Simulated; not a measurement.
# Sn2As4Zn2, a composed functional: a self-consistent calculation at fixed positions

Program: an electronic-structure code (development build), plane waves with its own PAW datasets. The cell is strained, with displaced atoms. It was generated, and needn't be a real material.

## Input

Lengths are in Å, energies in eV and positions fractional. Keys for the starting density, mixing and convergence are left out.

```yaml
crystal:
  lattice:
    - [-0.050433, 6.023155, -0.062167]
    - [5.958363, -0.050433, 0.019741]
    - [2.934224, 3.048528, -6.027837]
  atoms:
    - { symbol: Sn, position: [0.485493, 0.48726, 0.014627] }
    - { symbol: Sn, position: [0.258423, 0.761249, 0.497598] }
    - { symbol: As, position: [0.37832, 0.363261, 0.755467] }
    - { symbol: As, position: [0.644321, 0.134719, 0.242622] }
    - { symbol: As, position: [0.881807, 0.894577, 0.745905] }
    - { symbol: As, position: [0.111373, 0.623212, 0.250199] }
    - { symbol: Zn, position: [0.995172, 0.008554, 0.000914] }
    - { symbol: Zn, position: [0.743353, 0.243965, 0.505508] }
kpoints:
  mp_grid: { grid: [2, 2, 2], shift: [0, 0, 0] }
magnetization:
  spin_polarized: false
scf:
  occupations: { method: cold, width: 0.2108 }
hamiltonian:
  pseudopotentials: { kind: paw }
  xc:
    exchange: pbe
    correlation: pbe
    exx: { coeff: 0.209, omega: 0.22 }
basis:
  ecutwfc: 420
```

## Result

The hybrid ran on the mesh above. Its free energy and density were then corrected to a 4×4×3 mesh, by adding the change that a PBE run showed between the two meshes.

- Free energy: -38123.1767 eV per cell, -4765.3971 eV per atom (its zero depends on the PAW datasets)
- Valence electrons: 112
- k-points at the start of the run: 8
- Spin: not polarised

Electrons near each atom are the smooth valence density's integral over a sphere (radii in Å: Sn 1.40, As 1.40, Zn 1.40). The spheres may overlap, only waves up to 11 Å⁻¹ are summed, and the values aren't ionic charges.

| Atom | Electrons |
|---|---|
| Sn 1 | 12.29 |
| Sn 2 | 12.25 |
| As 3 | 14.12 |
| As 4 | 14.16 |
| As 5 | 14.09 |
| As 6 | 14.10 |
| Zn 7 | 11.22 |
| Zn 8 | 11.22 |

Long-wave Fourier components of the smooth valence density, as its integral over the cell times exp(-iG·r), in electrons:

| h k l | d, Å | Re | Im |
|---|---|---|---|
| 0 0 1 | 6.006 | 0.68 | -0.92 |
| 1 0 1 | 5.428 | 0.71 | -0.65 |
| 0 1 0 | 5.351 | 1.42 | -3.12 |
| 1 0 0 | 5.339 | 0.28 | 0.09 |
| 0 1 1 | 5.324 | -0.46 | 0.13 |
| 1 -1 0 | 4.271 | -0.07 | 0.38 |
| 1 1 1 | 4.200 | -0.01 | 2.15 |
| 1 -1 1 | 3.513 | 36.1 | 44.2 |
| 1 1 2 | 3.458 | 34.8 | -45.0 |
| 1 -1 -1 | 3.450 | 35.7 | -41.7 |
| 1 1 0 | 3.426 | 37.9 | 44.2 |
| 1 0 2 | 3.366 | 0.10 | -0.56 |
| 0 1 -1 | 3.333 | -2.25 | -4.63 |
| 0 1 2 | 3.313 | -0.46 | 0.61 |

This state isn't known to be the ground state.
